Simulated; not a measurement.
# Na2SO4C, r2SCAN: a self-consistent calculation at fixed positions

Program: an electronic-structure code (development build), plane waves with its own PAW datasets. The cell is a crystal's, with a point defect. It was generated, and needn't be a real material.

## Input

Lengths are in Å, energies in eV and positions fractional. Keys for the starting density, mixing and convergence are left out.

```yaml
crystal:
  lattice:
    - [5.059144, 0.119767, 0.158823]
    - [-0.039207, 4.633423, -0.000844]
    - [-0.004137, -0.150005, 4.754655]
  atoms:
    - { symbol: Na, position: [0.99392, 0.493941, 0.513012] }
    - { symbol: Na, position: [0.4885, 0.024431, 0.501187] }
    - { symbol: S, position: [0.498435, 0.467556, 0.510188] }
    - { symbol: O, position: [0.336845, 0.339514, 0.325678] }
    - { symbol: O, position: [0.678112, 0.658505, 0.321248] }
    - { symbol: O, position: [0.3214, 0.669215, 0.677005] }
    - { symbol: O, position: [0.667707, 0.323811, 0.687663] }
    - { symbol: C, position: [0.989588, 0.018961, 0.989554] }
kpoints:
  mp_grid: { grid: [4, 4, 4], shift: [0.5, 0.0, 0.0] }
magnetization:
  spin_polarized: false
scf:
  occupations: { method: fermi_dirac }
  lower_state_search: "off"
hamiltonian:
  pseudopotentials: { kind: paw }
  xc: r2scan
basis:
  ecutwfc: 500
```

## Result

- Free energy: -6397.3340 eV per cell, -799.6668 eV per atom (its zero depends on the PAW datasets)
- Energy extrapolated to zero smearing: -6397.2008 eV per cell
- Valence electrons: 52
- k-points at the start of the run: 32
- Spin: not polarised

Electrons near each atom are the smooth valence density's integral over a sphere (radii in Å: Na 1.40, S 1.32, O 0.95, C 1.06). The spheres may overlap, only waves up to 11 Å⁻¹ are summed, and the values aren't ionic charges.

| Atom | Electrons |
|---|---|
| Na 1 | 9.18 |
| Na 2 | 9.81 |
| S 3 | 11.21 |
| O 4 | 6.24 |
| O 5 | 5.91 |
| O 6 | 6.03 |
| O 7 | 6.15 |
| C 8 | 2.87 |

Long-wave Fourier components of the smooth valence density, as its integral over the cell times exp(-iG·r), in electrons:

| h k l | d, Å | Re | Im |
|---|---|---|---|
| 1 0 0 | 5.060 | -11.3 | 0.01 |
| 0 0 1 | 4.753 | -25.6 | 1.27 |
| 0 1 0 | 4.631 | -11.8 | -2.60 |
| 1 0 1 | 3.518 | 9.61 | 1.32 |
| 1 1 0 | 3.444 | -3.88 | 1.20 |
| 1 0 -1 | 3.413 | 8.67 | 0.19 |
| 1 -1 0 | 3.389 | -4.46 | -2.17 |
| 0 1 -1 | 3.371 | 8.89 | 1.43 |
| 0 1 1 | 3.264 | 9.17 | 1.50 |
| 1 -1 1 | 2.818 | 10.8 | -10.4 |
| 1 1 -1 | 2.793 | 11.5 | -12.3 |
| 1 1 1 | 2.784 | 10.8 | 10.3 |
| 1 -1 -1 | 2.704 | 11.1 | 14.4 |
| 2 0 0 | 2.530 | 6.87 | 1.77 |

This state isn't known to be the ground state.
